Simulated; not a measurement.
# WO2, LDA +U with spin-orbit coupling: a self-consistent calculation at fixed positions

Program: an electronic-structure code (development build), plane waves with its own PAW datasets. The cell is a known structure type with other elements put in, then strained and with its atoms displaced. It was generated, and needn't be a real material.

## Input

Lengths are in Å, energies in eV and positions fractional. Keys for the starting density, mixing and convergence are left out.

```yaml
crystal:
  lattice:
    - [0.00515, 2.354368, 2.345828]
    - [2.360829, -0.00332, 2.354298]
    - [2.331113, 2.333123, 0.026396]
  atoms:
    - { symbol: W, position: [0.002989, 0.99835, 0.948882], spin: 1, spin_axis: [-0.75059, -0.6208, 0.22632] }
    - { symbol: O, position: [0.247922, 0.209763, 0.289187] }
    - { symbol: O, position: [0.686782, 0.674214, 0.817837] }
kpoints:
  mp_grid: { grid: [7, 7, 7], shift: [0.5, 0.5, 0.5] }
magnetization:
  noncollinear: true
  spin_orbit: true
scf:
  occupations: { method: fermi_dirac, width: 0.0667 }
hamiltonian:
  pseudopotentials: { kind: paw_fr }
  xc: lda
  hubbard:
    projectors: all-electron-ortho-atomic
    sites: [{ species: W, l: d, u_eff: 1.32 }]
basis:
  ecutwfc: 420
```

## Result

- Free energy: -11260.6446 eV per cell, -3753.5482 eV per atom (its zero depends on the PAW datasets)
- Energy extrapolated to zero smearing: -11260.6361 eV per cell
- Valence electrons: 26
- k-points at the start of the run: 343
- Spin: spinor wavefunctions, with every site's spin moment under 0.01 μB

Electrons near each atom are the smooth valence density's integral over a sphere (radii in Å: W 1.40, O 0.95). The spheres may overlap, only waves up to 11 Å⁻¹ are summed, and the values aren't ionic charges.

| Atom | Electrons |
|---|---|
| W 1 | 13.93 |
| O 2 | 6.04 |
| O 3 | 6.02 |

Eigenvalues of the Hubbard occupation matrices (spin and orbital together):

- W 1 5d: 0.32 0.32 0.33 0.33 0.34 0.35 0.50 0.51 0.69 0.69

Long-wave Fourier components of the smooth valence density, as its integral over the cell times exp(-iG·r), in electrons:

| h k l | d, Å | Re | Im |
|---|---|---|---|
| 0 1 0 | 2.720 | 5.65 | -0.27 |
| 1 1 1 | 2.715 | 7.91 | 2.41 |
| 1 0 0 | 2.707 | 4.92 | -0.45 |
| 0 0 1 | 2.674 | 6.74 | 1.77 |
| 1 0 1 | 2.345 | -2.17 | 2.57 |
| 0 1 1 | 2.343 | -2.31 | 1.55 |
| 1 1 0 | 2.337 | -0.59 | -3.85 |
| 1 2 1 | 1.667 | 6.04 | 3.29 |
| 1 -1 0 | 1.666 | 7.03 | -0.80 |
| 2 1 1 | 1.662 | 6.23 | 2.53 |
| 1 1 2 | 1.649 | 6.47 | 0.98 |
| 0 1 -1 | 1.649 | 5.71 | 2.14 |
| 1 0 -1 | 1.642 | 5.96 | 1.44 |
| 0 2 1 | 1.422 | 1.80 | 0.69 |

This state isn't known to be the ground state.
